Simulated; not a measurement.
# Cd2Ag2Ca, r2SCAN: a self-consistent calculation at fixed positions

Program: an electronic-structure code (development build), plane waves with its own PAW datasets. The cell is a known structure type with other elements put in, at an estimated volume. It was generated, and needn't be a real material.

## Input

Lengths are in Å, energies in eV and positions fractional. Keys for the starting density, mixing and convergence are left out.

```yaml
crystal:
  lattice:
    - [2.187395, 3.788678, 0.0]
    - [-2.187395, 3.788678, 0.0]
    - [0.0, 0.0, 7.148911]
  atoms:
    - { symbol: Cd, position: [0.3333, 0.3334, 0.6297] }
    - { symbol: Cd, position: [0.6667, 0.6666, 0.3703] }
    - { symbol: Ag, position: [0.3333, 0.3334, 0.2387] }
    - { symbol: Ag, position: [0.6667, 0.6666, 0.7613] }
    - { symbol: Ca, position: [0.0, 0.0, 0.0] }
kpoints:
  mp_grid: { grid: [5, 5, 3], shift: [0.0, 0.0, 0.0] }
magnetization:
  spin_polarized: false
scf:
  occupations: { method: fermi_dirac }
  lower_state_search: "off"
hamiltonian:
  pseudopotentials: { kind: paw }
  xc: r2scan
basis:
  ecutwfc: 500
```

## Result

- Free energy: -33565.9903 eV per cell, -6713.1981 eV per atom (its zero depends on the PAW datasets)
- Energy extrapolated to zero smearing: -33565.9529 eV per cell
- Valence electrons: 88
- k-points at the start of the run: 24
- Spin: not polarised

Electrons near each atom are the smooth valence density's integral over a sphere (radii in Å: Cd 1.40, Ag 1.40, Ca 1.40). The spheres may overlap, only waves up to 11 Å⁻¹ are summed, and the values aren't ionic charges.

| Atom | Electrons |
|---|---|
| Cd 1 | 18.81 |
| Cd 2 | 18.81 |
| Ag 3 | 18.20 |
| Ag 4 | 18.20 |
| Ca 5 | 8.39 |

Long-wave Fourier components of the smooth valence density, as its integral over the cell times exp(-iG·r), in electrons:

| h k l | d, Å | Re | Im |
|---|---|---|---|
| 0 0 1 | 7.149 | -14.1 | 0.00 |
| 0 1 0 | 3.789 | -23.3 | 0.00 |
| 1 0 0 | 3.789 | -23.3 | 0.00 |
| 1 1 0 | 3.789 | -23.3 | 0.00 |
| 0 0 2 | 3.575 | -23.4 | 0.00 |
| 0 1 1 | 3.348 | 9.59 | 0.00 |
| 0 1 -1 | 3.348 | 20.2 | 0.00 |
| 1 0 1 | 3.348 | 9.58 | 0.00 |
| 1 0 -1 | 3.348 | 20.2 | 0.00 |
| 1 1 1 | 3.348 | 20.2 | 0.00 |
| 1 1 -1 | 3.348 | 9.58 | 0.00 |
| 0 1 2 | 2.600 | -6.82 | 0.00 |
| 0 1 -2 | 2.600 | 40.3 | 0.00 |
| 1 0 2 | 2.600 | -6.85 | 0.00 |

This state isn't known to be the ground state.
